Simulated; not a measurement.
# TbAl2Si2, a composed functional: a self-consistent calculation at fixed positions

Program: an electronic-structure code (development build), plane waves with its own PAW datasets. The cell is a known structure type with other elements put in, at an estimated volume. It was generated, and needn't be a real material.

## Input

Lengths are in Å, energies in eV and positions fractional. Keys for the starting density, mixing and convergence are left out.

```yaml
crystal:
  lattice:
    - [4.174488, 0.0, 0.0]
    - [-2.087244, 3.615217, 0.0]
    - [0.0, 0.0, 6.561177]
  atoms:
    - { symbol: Tb, position: [0.0, 0.0, 0.0] }
    - { symbol: Al, position: [0.3333, 0.6667, 0.6438] }
    - { symbol: Al, position: [0.6667, 0.3333, 0.3562] }
    - { symbol: Si, position: [0.3333, 0.6667, 0.2585] }
    - { symbol: Si, position: [0.6667, 0.3333, 0.7415] }
kpoints:
  mp_grid: { grid: [5, 5, 3], shift: [0.0, 0.0, 0.0] }
magnetization:
  spin_polarized: false
scf:
  occupations: { method: fermi_dirac }
  lower_state_search: "off"
hamiltonian:
  pseudopotentials: { kind: paw }
  xc: { exchange: { rpw86: 0.63, rpbe: 0.37 }, correlation: pbesol }
basis:
  ecutwfc: 420
```

## Result

- Free energy: -12386.1370 eV per cell, -2477.2274 eV per atom (its zero depends on the PAW datasets)
- Energy extrapolated to zero smearing: -12385.7755 eV per cell
- Valence electrons: 33
- k-points at the start of the run: 24
- Spin: not polarised

Electrons near each atom are the smooth valence density's integral over a sphere (radii in Å: Tb 1.40, Al 1.40, Si 1.40). The spheres may overlap, only waves up to 11 Å⁻¹ are summed, and the values aren't ionic charges.

| Atom | Electrons |
|---|---|
| Tb 1 | 16.93 |
| Al 2 | 2.23 |
| Al 3 | 2.23 |
| Si 4 | 3.58 |
| Si 5 | 3.58 |

Long-wave Fourier components of the smooth valence density, as its integral over the cell times exp(-iG·r), in electrons:

| h k l | d, Å | Re | Im |
|---|---|---|---|
| 0 0 1 | 6.561 | 13.8 | 0.00 |
| 0 1 0 | 3.615 | 10.5 | 0.00 |
| 1 0 0 | 3.615 | 10.5 | 0.00 |
| 1 -1 0 | 3.615 | 10.5 | 0.00 |
| 0 0 2 | 3.281 | 9.21 | 0.00 |
| 0 1 1 | 3.166 | 14.0 | 0.00 |
| 0 1 -1 | 3.166 | 11.1 | 0.00 |
| 1 0 1 | 3.166 | 11.1 | 0.00 |
| 1 0 -1 | 3.166 | 14.0 | 0.00 |
| 1 -1 1 | 3.166 | 14.0 | 0.00 |
| 1 -1 -1 | 3.166 | 11.1 | 0.00 |
| 0 1 2 | 2.429 | 10.2 | 0.00 |
| 0 1 -2 | 2.429 | 10.2 | 0.00 |
| 1 0 2 | 2.429 | 10.2 | 0.00 |

A later search on this cell and these settings reached a state 3.4 meV per atom lower, so the state above isn't the ground state.
